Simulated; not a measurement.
# Na2B2F8, PBE: a self-consistent calculation at fixed positions

Program: an electronic-structure code (development build), plane waves with its own PAW datasets. The cell is strained, with displaced atoms. It was generated, and needn't be a real material.

## Input

Lengths are in Å, energies in eV and positions fractional. Keys for the starting density, mixing and convergence are left out.

```yaml
crystal:
  lattice:
    - [3.366338, 3.14496, -0.025421]
    - [3.406674, -3.189, 0.048113]
    - [-0.022541, 0.079754, -6.499555]
  atoms:
    - { symbol: Na, position: [0.670965, 0.3304, 0.768007] }
    - { symbol: Na, position: [0.359468, 0.693941, 0.252391] }
    - { symbol: B, position: [0.176803, 0.860693, 0.775479] }
    - { symbol: B, position: [0.845261, 0.147851, 0.251523] }
    - { symbol: F, position: [0.287187, 0.732585, 0.915503] }
    - { symbol: F, position: [0.680599, 0.278192, 0.42454] }
    - { symbol: F, position: [0.719461, 0.300895, 0.092627] }
    - { symbol: F, position: [0.272295, 0.707286, 0.560153] }
    - { symbol: F, position: [0.206947, 0.11617, 0.743272] }
    - { symbol: F, position: [0.817626, 0.866245, 0.245813] }
    - { symbol: F, position: [0.110741, 0.208024, 0.239167] }
    - { symbol: F, position: [0.880276, 0.802411, 0.744549] }
kpoints:
  mp_grid: { grid: [4, 4, 3], shift: [0.0, 0.5, 0.0] }
magnetization:
  spin_polarized: false
scf:
  occupations: { method: fermi_dirac }
  lower_state_search: "off"
hamiltonian:
  pseudopotentials: { kind: paw }
  xc: pbe
basis:
  ecutwfc: 420
```

## Result

- Free energy: -9761.8802 eV per cell, -813.4900 eV per atom (its zero depends on the PAW datasets)
- Energy extrapolated to zero smearing: -9761.8802 eV per cell
- Valence electrons: 80
- k-points at the start of the run: 24
- Spin: not polarised

Electrons near each atom are the smooth valence density's integral over a sphere (radii in Å: Na 1.40, B 1.15, F 0.96). The spheres may overlap, only waves up to 11 Å⁻¹ are summed, and the values aren't ionic charges.

| Atom | Electrons |
|---|---|
| Na 1 | 8.33 |
| Na 2 | 8.43 |
| B 3 | 7.65 |
| B 4 | 7.13 |
| F 5 | 7.00 |
| F 6 | 6.83 |
| F 7 | 6.89 |
| F 8 | 6.78 |
| F 9 | 6.98 |
| F 10 | 6.90 |
| F 11 | 6.95 |
| F 12 | 6.84 |

Long-wave Fourier components of the smooth valence density, as its integral over the cell times exp(-iG·r), in electrons:

| h k l | d, Å | Re | Im |
|---|---|---|---|
| 0 0 1 | 6.498 | 0.24 | -0.96 |
| 0 1 0 | 4.655 | 3.11 | 1.01 |
| 1 0 0 | 4.596 | 0.96 | 0.21 |
| 0 1 -1 | 3.824 | 3.51 | -1.30 |
| 1 0 1 | 3.775 | 5.78 | 1.94 |
| 0 1 1 | 3.745 | -3.32 | -0.22 |
| 1 0 -1 | 3.730 | -3.99 | 0.54 |
| 1 1 0 | 3.386 | 29.2 | -1.66 |
| 0 0 2 | 3.249 | -26.0 | 0.64 |
| 1 -1 0 | 3.166 | -8.31 | -2.48 |
| 1 1 -1 | 3.011 | 1.77 | -2.72 |
| 1 1 1 | 2.995 | -1.38 | -3.81 |
| 1 -1 1 | 2.873 | 18.5 | -0.65 |
| 1 -1 -1 | 2.820 | -18.4 | 0.01 |

This state isn't known to be the ground state.
